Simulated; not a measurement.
# Cd2Er4S8, PBE: a self-consistent calculation at fixed positions

Program: an electronic-structure code (development build), plane waves with its own PAW datasets. The cell matches entry 1525393 of the Crystallography Open Database, at 1.017 times its volume per atom.

## Input

Lengths are in Å, energies in eV and positions fractional. Keys for the starting density, mixing and convergence are left out.

```yaml
crystal:
  lattice:
    - [0.0, 5.580975, 5.580975]
    - [5.580975, 0.0, 5.580975]
    - [5.580975, 5.580975, 0.0]
  atoms:
    - { symbol: Cd, position: [0.125, 0.125, 0.125] }
    - { symbol: Cd, position: [0.875, 0.875, 0.875] }
    - { symbol: Er, position: [0.5, 0.5, 0.5] }
    - { symbol: Er, position: [0.0, 0.5, 0.5] }
    - { symbol: Er, position: [0.5, 0.5, 0.0] }
    - { symbol: Er, position: [0.5, 0.0, 0.5] }
    - { symbol: S, position: [0.2591, 0.2591, 0.2591] }
    - { symbol: S, position: [0.2773, 0.7409, 0.7409] }
    - { symbol: S, position: [0.2591, 0.2591, 0.7227] }
    - { symbol: S, position: [0.7409, 0.2773, 0.7409] }
    - { symbol: S, position: [0.7227, 0.2591, 0.2591] }
    - { symbol: S, position: [0.7409, 0.7409, 0.7409] }
    - { symbol: S, position: [0.2591, 0.7227, 0.2591] }
    - { symbol: S, position: [0.7409, 0.7409, 0.2773] }
kpoints:
  mp_grid: { grid: [3, 3, 3], shift: [0.0, 0.0, 0.0] }
magnetization:
  spin_polarized: false
scf:
  occupations: { method: fermi_dirac }
  lower_state_search: "off"
hamiltonian:
  pseudopotentials: { kind: paw }
  xc: pbe
basis:
  ecutwfc: 420
```

## Result

- Free energy: -72089.9478 eV per cell, -5149.2820 eV per atom (its zero depends on the PAW datasets)
- Energy extrapolated to zero smearing: -72088.8439 eV per cell
- Valence electrons: 176
- k-points at the start of the run: 4
- Spin: not polarised

Electrons near each atom are the smooth valence density's integral over a sphere (radii in Å: Cd 1.40, Er 1.40, S 1.32). The spheres may overlap, only waves up to 11 Å⁻¹ are summed, and the values aren't ionic charges.

| Atom | Electrons |
|---|---|
| Cd 1 | 18.64 |
| Cd 2 | 18.64 |
| Er 3 | 20.02 |
| Er 4 | 20.02 |
| Er 5 | 20.02 |
| Er 6 | 20.02 |
| S 7 | 5.38 |
| S 8 | 5.38 |
| S 9 | 5.38 |
| S 10 | 5.38 |
| S 11 | 5.38 |
| S 12 | 5.38 |
| S 13 | 5.38 |
| S 14 | 5.38 |

Long-wave Fourier components of the smooth valence density, as its integral over the cell times exp(-iG·r), in electrons:

| h k l | d, Å | Re | Im |
|---|---|---|---|
| 0 1 0 | 6.444 | -17.2 | 0.00 |
| 1 0 0 | 6.444 | -17.2 | 0.00 |
| 1 1 1 | 6.444 | 17.2 | 0.00 |
| 0 0 1 | 6.444 | -17.2 | 0.00 |
| 1 -1 0 | 3.946 | 31.4 | 0.00 |
| 0 1 -1 | 3.946 | 31.4 | 0.00 |
| 1 0 -1 | 3.946 | 31.4 | 0.00 |
| 1 1 2 | 3.946 | -31.4 | 0.00 |
| 1 2 1 | 3.946 | -31.4 | 0.00 |
| 2 1 1 | 3.946 | -31.4 | 0.00 |
| 0 2 1 | 3.365 | -50.6 | 0.00 |
| 1 -1 1 | 3.365 | 50.6 | 0.00 |
| 1 -1 -1 | 3.365 | 50.6 | 0.00 |
| 2 0 1 | 3.365 | -50.6 | 0.00 |

This state isn't known to be the ground state.
